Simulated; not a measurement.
# Ca3B3Mg3, HSE06: a self-consistent calculation at fixed positions

Program: an electronic-structure code (development build), plane waves with its own PAW datasets. The cell is a known structure type with other elements put in, then strained and with its atoms displaced. It was generated, and needn't be a real material.

## Input

Lengths are in Å, energies in eV and positions fractional. Keys for the starting density, mixing and convergence are left out.

```yaml
crystal:
  lattice:
    - [3.19949, 5.543039, 0.158846]
    - [-3.463505, 5.695469, 0.088636]
    - [0.042698, 0.086893, 3.962052]
  atoms:
    - { symbol: Ca, position: [0.584541, 0.406125, 0.463053] }
    - { symbol: Ca, position: [0.427194, 0.001556, 0.460556] }
    - { symbol: Ca, position: [0.0457, 0.516173, 0.489869] }
    - { symbol: B, position: [0.335854, 0.327853, 0.032642] }
    - { symbol: B, position: [0.638844, 0.671858, 0.994026] }
    - { symbol: B, position: [0.0134, 0.992063, 0.488228] }
    - { symbol: Mg, position: [0.240013, 0.776456, 0.010255] }
    - { symbol: Mg, position: [0.748106, 0.985097, 0.029436] }
    - { symbol: Mg, position: [0.006245, 0.244251, 0.997973] }
kpoints:
  mp_grid: { grid: [2, 2, 3], shift: [0, 0, 0] }
magnetization:
  spin_polarized: false
scf:
  occupations: { method: fermi_dirac }
hamiltonian:
  pseudopotentials: { kind: paw }
  xc: hse06
basis:
  ecutwfc: 420
```

## Result

The hybrid ran on the mesh above. Its free energy and density were then corrected to a 3×3×5 mesh, by adding the change that a PBE run showed between the two meshes.

- Free energy: -11688.1006 eV per cell, -1298.6778 eV per atom (its zero depends on the PAW datasets)
- Valence electrons: 69
- k-points at the start of the run: 8
- Spin: not polarised

Electrons near each atom are the smooth valence density's integral over a sphere (radii in Å: Ca 1.40, B 1.15, Mg 1.40). The spheres may overlap, only waves up to 11 Å⁻¹ are summed, and the values aren't ionic charges.

| Atom | Electrons |
|---|---|
| Ca 1 | 8.63 |
| Ca 2 | 8.71 |
| Ca 3 | 8.65 |
| B 4 | 2.59 |
| B 5 | 2.47 |
| B 6 | 2.51 |
| Mg 7 | 9.26 |
| Mg 8 | 9.17 |
| Mg 9 | 9.23 |

Long-wave Fourier components of the smooth valence density, as its integral over the cell times exp(-iG·r), in electrons:

| h k l | d, Å | Re | Im |
|---|---|---|---|
| 0 1 0 | 5.847 | 3.98 | -3.03 |
| 1 1 0 | 5.611 | 1.32 | -1.18 |
| 1 0 0 | 5.610 | 2.28 | -2.60 |
| 0 0 1 | 3.958 | 5.50 | -6.15 |
| 1 2 0 | 3.328 | -6.78 | 5.37 |
| 1 -1 0 | 3.328 | -9.90 | 6.00 |
| 1 1 1 | 3.305 | 9.82 | -1.07 |
| 1 0 1 | 3.300 | 9.27 | 3.19 |
| 0 1 1 | 3.283 | 10.1 | 1.82 |
| 0 1 -1 | 3.273 | 11.0 | 4.56 |
| 2 1 0 | 3.197 | -9.43 | -4.06 |
| 1 0 -1 | 3.173 | 8.30 | -1.38 |
| 1 1 -1 | 3.168 | 7.03 | -1.08 |
| 0 2 0 | 2.923 | 6.07 | 7.14 |

This state isn't known to be the ground state.
